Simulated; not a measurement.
# CaCl6Ti, RPBE with spin-orbit coupling: a self-consistent calculation at fixed positions

Program: an electronic-structure code (development build), plane waves with its own PAW datasets. The cell is a known structure type with other elements put in, at an estimated volume. It was generated, and needn't be a real material.

## Input

Lengths are in Å, energies in eV and positions fractional. Keys for the starting density, mixing and convergence are left out.

```yaml
crystal:
  lattice:
    - [3.24193251, 5.61518964, 0.0]
    - [-3.24193251, 5.61518964, 0.0]
    - [-3.24193251, 1.87172585, 6.07575658]
  atoms:
    - { symbol: Ca, position: [0.5, 0.0, 0.5] }
    - { symbol: Cl, position: [0.249, 0.846, 0.79] }
    - { symbol: Cl, position: [0.905, 0.459, 0.79] }
    - { symbol: Cl, position: [0.636, 0.115, 0.79] }
    - { symbol: Cl, position: [0.751, 0.154, 0.21] }
    - { symbol: Cl, position: [0.095, 0.541, 0.21] }
    - { symbol: Cl, position: [0.364, 0.885, 0.21] }
    - { symbol: Ti, position: [0.0, 0.0, 0.0], spin: 1, spin_axis: [-0.45428, 0.26228, 0.85137] }
kpoints:
  mp_grid: { grid: [4, 4, 3], shift: [0.0, 0.0, 0.5] }
magnetization:
  noncollinear: true
  spin_orbit: true
scf:
  occupations: { method: fermi_dirac }
hamiltonian:
  pseudopotentials: { kind: paw_fr }
  xc: rpbe
basis:
  ecutwfc: 420
```

## Result

- Free energy: -10839.3404 eV per cell, -1354.9175 eV per atom (its zero depends on the PAW datasets)
- Energy extrapolated to zero smearing: -10839.3403 eV per cell
- Valence electrons: 64
- k-points at the start of the run: 26
- Spin: spinor wavefunctions, with every site's spin moment under 0.01 μB

Electrons near each atom are the smooth valence density's integral over a sphere (radii in Å: Ca 1.40, Cl 1.28, Ti 1.40). The spheres may overlap, only waves up to 11 Å⁻¹ are summed, and the values aren't ionic charges.

| Atom | Electrons |
|---|---|
| Ca 1 | 8.36 |
| Cl 2 | 6.25 |
| Cl 3 | 6.25 |
| Cl 4 | 6.25 |
| Cl 5 | 6.25 |
| Cl 6 | 6.25 |
| Cl 7 | 6.25 |
| Ti 8 | 10.93 |

Long-wave Fourier components of the smooth valence density, as its integral over the cell times exp(-iG·r), in electrons:

| h k l | d, Å | Re | Im |
|---|---|---|---|
| 0 0 1 | 6.076 | 10.9 | 0.00 |
| 1 1 0 | 5.366 | 3.99 | 0.00 |
| 0 1 1 | 5.366 | 3.99 | 0.00 |
| 1 0 0 | 5.366 | 3.99 | 0.00 |
| 0 1 0 | 4.781 | 20.4 | 0.00 |
| 1 0 -1 | 4.781 | 20.4 | 0.00 |
| 1 1 1 | 4.781 | 20.4 | 0.00 |
| 1 1 -1 | 3.538 | 11.9 | 0.00 |
| 0 1 2 | 3.538 | 11.9 | 0.00 |
| 1 0 1 | 3.538 | 11.9 | 0.00 |
| 1 -1 -1 | 3.242 | 2.34 | 0.00 |
| 1 2 1 | 3.242 | 2.34 | 0.00 |
| 2 1 0 | 3.242 | 2.34 | 0.00 |
| 0 1 -1 | 3.058 | 1.49 | 0.00 |

This state isn't known to be the ground state.
